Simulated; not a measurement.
# CN, B3LYP: a self-consistent calculation at fixed positions

Program: an electronic-structure code (development build), plane waves with its own PAW datasets. The system is an isolated atom, molecule or cluster in a periodic box.

## Input

Lengths are in Å, energies in eV and positions fractional. Keys for the starting density, mixing and convergence are left out.

```yaml
crystal:
  lattice:
    - [12.063489, 0.0, 0.0]
    - [0.0, 11.282503, 0.0]
    - [0.0, 0.0, 11.048918]
  atoms:
    - { symbol: C, position: [0.537749979, 0.485177458, 0.470520616], spin: 1.0 }
    - { symbol: "N", position: [0.462250021, 0.514822542, 0.529479384] }
kpoints:
  mp_grid: { grid: [1, 1, 1], shift: [0, 0, 0] }
magnetization:
  spin_polarized: true
scf:
  occupations: { method: fermi_dirac }
hamiltonian:
  pseudopotentials: { kind: paw }
  xc: b3lyp
basis:
  ecutwfc: 420
```

## Result

- Free energy: -633.2702 eV per cell, -316.6351 eV per atom (its zero depends on the PAW datasets)
- Energy extrapolated to zero smearing: -633.2702 eV per cell
- Valence electrons: 9
- k-points at the start of the run: 1
- Spin: collinear
- Total spin moment of the cell: about 1.0 μB

Electrons near each atom are the smooth valence density's integral over a sphere (radii in Å: C 1.06, N 1.02). The spheres may overlap, only waves up to 11 Å⁻¹ are summed, and the values aren't ionic charges. The spin moments are the program's own, from other spheres that don't overlap.

| Atom | Electrons | Spin moment, μB |
|---|---|---|
| C 1 | 4.27 | 0.22 |
| N 2 | 5.13 | 0.09 |

Long-wave Fourier components of the smooth valence density, as its integral over the cell times exp(-iG·r), in electrons:

| h k l | d, Å | Re | Im |
|---|---|---|---|
| 1 0 0 | 12.063 | -8.46 | -0.35 |
| 0 1 0 | 11.283 | -8.62 | 0.14 |
| 0 0 1 | 11.049 | -8.50 | 0.27 |
| 1 1 0 | 8.240 | 8.29 | 0.21 |
| 1 -1 0 | 8.240 | 7.93 | 0.47 |
| 1 0 1 | 8.148 | 8.35 | 0.08 |
| 1 0 -1 | 8.148 | 7.65 | 0.59 |
| 0 1 1 | 7.894 | 8.01 | -0.40 |
| 0 1 -1 | 7.894 | 8.28 | 0.13 |
| 1 1 1 | 6.606 | -8.04 | 0.06 |
| 1 1 -1 | 6.606 | -7.63 | -0.46 |
| 1 -1 1 | 6.606 | -7.97 | -0.21 |
| 1 -1 -1 | 6.606 | -7.04 | -0.70 |
| 2 0 0 | 6.032 | 7.03 | 0.65 |

This state isn't known to be the ground state.
